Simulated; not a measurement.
# Ag4Yb4, PBE +U: a self-consistent calculation at fixed positions

Program: an electronic-structure code (development build), plane waves with its own PAW datasets. The cell matches entry 1509566 of the Crystallography Open Database, at 0.960 times its volume per atom.

## Input

Lengths are in Å, energies in eV and positions fractional. Keys for the starting density, mixing and convergence are left out.

```yaml
crystal:
  lattice:
    - [7.48826, 0.0, 0.0]
    - [0.0, 4.60740108, 0.0]
    - [0.0, 0.0, 5.95015758]
  atoms:
    - { symbol: Ag, position: [0.041, 0.25, 0.603] }
    - { symbol: Ag, position: [0.459, 0.75, 0.103] }
    - { symbol: Ag, position: [0.541, 0.25, 0.897] }
    - { symbol: Ag, position: [0.959, 0.75, 0.397] }
    - { symbol: Yb, position: [0.167, 0.25, 0.147] }
    - { symbol: Yb, position: [0.333, 0.75, 0.647] }
    - { symbol: Yb, position: [0.667, 0.25, 0.353] }
    - { symbol: Yb, position: [0.833, 0.75, 0.853] }
kpoints:
  mp_grid: { grid: [3, 4, 3], shift: [0.0, 0.0, 0.0] }
magnetization:
  spin_polarized: true
scf:
  occupations: { method: fermi_dirac }
hamiltonian:
  pseudopotentials: { kind: paw }
  xc: pbe
  hubbard:
    projectors: all-electron-ortho-atomic
    sites: [{ species: Yb, l: f, u_eff: 6.98 }]
basis:
  ecutwfc: 420
```

## Result

- Free energy: -85542.9480 eV per cell, -10692.8685 eV per atom (its zero depends on the PAW datasets)
- Energy extrapolated to zero smearing: -85542.9005 eV per cell
- Valence electrons: 172
- k-points at the start of the run: 12
- Spin: collinear, with every site's spin moment under 0.01 μB

Electrons near each atom are the smooth valence density's integral over a sphere (radii in Å: Ag 1.40, Yb 1.40). The spheres may overlap, only waves up to 11 Å⁻¹ are summed, and the values aren't ionic charges.

| Atom | Electrons |
|---|---|
| Ag 1 | 18.20 |
| Ag 2 | 18.20 |
| Ag 3 | 18.20 |
| Ag 4 | 18.20 |
| Yb 5 | 22.11 |
| Yb 6 | 22.11 |
| Yb 7 | 22.11 |
| Yb 8 | 22.11 |

Long-wave Fourier components of the smooth valence density, as its integral over the cell times exp(-iG·r), in electrons:

| h k l | d, Å | Re | Im |
|---|---|---|---|
| 1 0 1 | 4.659 | -25.0 | 0.00 |
| 1 0 -1 | 4.659 | -25.0 | 0.00 |
| 2 0 0 | 3.744 | 13.2 | 0.00 |
| 0 1 1 | 3.643 | -23.8 | 0.00 |
| 0 1 -1 | 3.643 | 23.8 | 0.00 |
| 1 1 1 | 3.276 | -25.4 | 0.00 |
| 1 1 -1 | 3.276 | -25.4 | 0.00 |
| 1 -1 1 | 3.276 | 25.4 | 0.00 |
| 1 -1 -1 | 3.276 | 25.4 | 0.00 |
| 2 0 1 | 3.169 | -31.4 | 0.00 |
| 2 0 -1 | 3.169 | 31.4 | 0.00 |
| 0 0 2 | 2.975 | -4.43 | 0.00 |
| 2 1 0 | 2.906 | -80.4 | 0.00 |
| 2 -1 0 | 2.906 | 80.4 | 0.00 |

This state isn't known to be the ground state.
